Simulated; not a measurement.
# SiK2F6, a composed functional: a self-consistent calculation at fixed positions

Program: an electronic-structure code (development build), plane waves with its own PAW datasets. The cell matches entry 2101382 of the Crystallography Open Database, at 1.039 times its volume per atom.

## Input

Lengths are in Å, energies in eV and positions fractional. Keys for the starting density, mixing and convergence are left out.

```yaml
crystal:
  lattice:
    - [0.0, 4.075051, 4.075051]
    - [4.075051, 0.0, 4.075051]
    - [4.075051, 4.075051, 0.0]
  atoms:
    - { symbol: Si, position: [0.0, 0.0, 0.0] }
    - { symbol: K, position: [0.25, 0.25, 0.25] }
    - { symbol: K, position: [0.75, 0.75, 0.75] }
    - { symbol: F, position: [0.7905, 0.2095, 0.2095] }
    - { symbol: F, position: [0.2095, 0.7905, 0.2095] }
    - { symbol: F, position: [0.2095, 0.7905, 0.7905] }
    - { symbol: F, position: [0.7905, 0.2095, 0.7905] }
    - { symbol: F, position: [0.2095, 0.2095, 0.7905] }
    - { symbol: F, position: [0.7905, 0.7905, 0.2095] }
kpoints:
  mp_grid: { grid: [2, 2, 2], shift: [0, 0, 0] }
magnetization:
  spin_polarized: false
scf:
  occupations: { method: gaussian, width: 0.0783 }
hamiltonian:
  pseudopotentials: { kind: paw }
  xc: { exchange: pbesol, correlation: pbesol, exx: { coeff: 0.091 } }
basis:
  ecutwfc: 420
```

## Result

The hybrid ran on the mesh above. Its free energy and density were then corrected to a 4×4×4 mesh, by adding the change that a PBEsol run showed between the two meshes.

- Free energy: -8480.3054 eV per cell, -942.2562 eV per atom (its zero depends on the PAW datasets)
- Valence electrons: 64
- k-points at the start of the run: 3
- Spin: not polarised

Electrons near each atom are the smooth valence density's integral over a sphere (radii in Å: Si 1.40, K 1.40, F 0.96). The spheres may overlap, only waves up to 11 Å⁻¹ are summed, and the values aren't ionic charges.

| Atom | Electrons |
|---|---|
| Si 1 | 7.68 |
| K 2 | 7.81 |
| K 3 | 7.81 |
| F 4 | 6.79 |
| F 5 | 6.79 |
| F 6 | 6.79 |
| F 7 | 6.79 |
| F 8 | 6.79 |
| F 9 | 6.79 |

Long-wave Fourier components of the smooth valence density, as its integral over the cell times exp(-iG·r), in electrons:

| h k l | d, Å | Re | Im |
|---|---|---|---|
| 0 0 1 | 4.705 | 11.7 | 0.00 |
| 0 1 0 | 4.705 | 11.7 | 0.00 |
| 1 0 0 | 4.705 | 11.7 | 0.00 |
| 1 1 1 | 4.705 | 11.7 | 0.00 |
| 0 1 1 | 4.075 | 3.08 | 0.00 |
| 1 0 1 | 4.075 | 3.08 | 0.00 |
| 1 1 0 | 4.075 | 3.08 | 0.00 |
| 0 1 -1 | 2.881 | 2.45 | 0.00 |
| 1 0 -1 | 2.881 | 2.45 | 0.00 |
| 1 1 2 | 2.881 | 2.45 | 0.00 |
| 1 2 1 | 2.881 | 2.45 | 0.00 |
| 1 -1 0 | 2.881 | 2.45 | 0.00 |
| 2 1 1 | 2.881 | 2.45 | 0.00 |
| 0 1 2 | 2.457 | -1.44 | 0.00 |

This state isn't known to be the ground state.
